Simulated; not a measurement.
# Na4Mg2Pb2, a composed functional: a self-consistent calculation at fixed positions

Program: an electronic-structure code (development build), plane waves with its own PAW datasets. The cell is a known structure type with other elements put in, at an estimated volume, with no exact symmetry. It was generated, and needn't be a real material.

## Input

Lengths are in Å, energies in eV and positions fractional. Keys for the starting density, mixing and convergence are left out.

```yaml
crystal:
  lattice:
    - [5.21766227, 0.00173077, 0.03691666]
    - [-2.60733171, 4.4174286, -0.06312111]
    - [0.07347951, -0.10264854, 10.2154152]
  atoms:
    - { symbol: Na, position: [0.329847, 0.64351, 0.56373] }
    - { symbol: Na, position: [0.641386, 0.360066, 0.092566] }
    - { symbol: Na, position: [0.295298, 0.680138, 0.95445] }
    - { symbol: Na, position: [0.698254, 0.27482, 0.416874] }
    - { symbol: Mg, position: [0.917932, 0.97302, 0.265458] }
    - { symbol: Mg, position: [0.995045, 0.949604, 0.746322] }
    - { symbol: Pb, position: [0.296318, 0.674061, 0.276056] }
    - { symbol: Pb, position: [0.60049, 0.199988, 0.711647] }
kpoints:
  mp_grid: { grid: [4, 4, 2], shift: [0.0, 0.0, 0.0] }
magnetization:
  spin_polarized: false
scf:
  occupations: { method: fermi_dirac, width: 0.0429 }
  lower_state_search: "off"
hamiltonian:
  pseudopotentials: { kind: paw }
  xc:
    exchange: { pbe: { weight: 1.0, kappa: 0.769, mu: 0.2083 } }
    correlation: lda
basis:
  ecutwfc: 420
```

## Result

- Free energy: -33821.2816 eV per cell, -4227.6602 eV per atom (its zero depends on the PAW datasets)
- Energy extrapolated to zero smearing: -33821.2780 eV per cell
- Valence electrons: 84
- k-points at the start of the run: 20
- Spin: not polarised

Electrons near each atom are the smooth valence density's integral over a sphere (radii in Å: Na 1.40, Mg 1.40, Pb 1.40). The spheres may overlap, only waves up to 11 Å⁻¹ are summed, and the values aren't ionic charges.

| Atom | Electrons |
|---|---|
| Na 1 | 8.33 |
| Na 2 | 8.24 |
| Na 3 | 8.23 |
| Na 4 | 8.36 |
| Mg 5 | 8.87 |
| Mg 6 | 8.84 |
| Pb 7 | 12.23 |
| Pb 8 | 12.19 |

Long-wave Fourier components of the smooth valence density, as its integral over the cell times exp(-iG·r), in electrons:

| h k l | d, Å | Re | Im |
|---|---|---|---|
| 0 0 1 | 10.213 | -6.42 | -3.39 |
| 0 0 2 | 5.106 | -18.5 | -2.12 |
| 1 0 0 | 4.494 | -9.09 | -0.41 |
| 1 -1 0 | 4.491 | -17.3 | 2.70 |
| 0 1 0 | 4.418 | 0.42 | 2.79 |
| 1 -1 1 | 4.145 | 11.8 | -3.84 |
| 1 0 1 | 4.117 | 0.71 | -4.50 |
| 1 0 -1 | 4.111 | 1.16 | -0.21 |
| 0 1 -1 | 4.085 | -8.38 | -4.41 |
| 1 -1 -1 | 4.077 | -3.68 | -5.41 |
| 0 1 1 | 4.025 | 2.92 | 10.9 |
| 1 -1 2 | 3.411 | -18.3 | -0.32 |
| 0 0 3 | 3.404 | 13.0 | -1.21 |
| 1 0 2 | 3.377 | -9.62 | 1.73 |

This state isn't known to be the ground state.
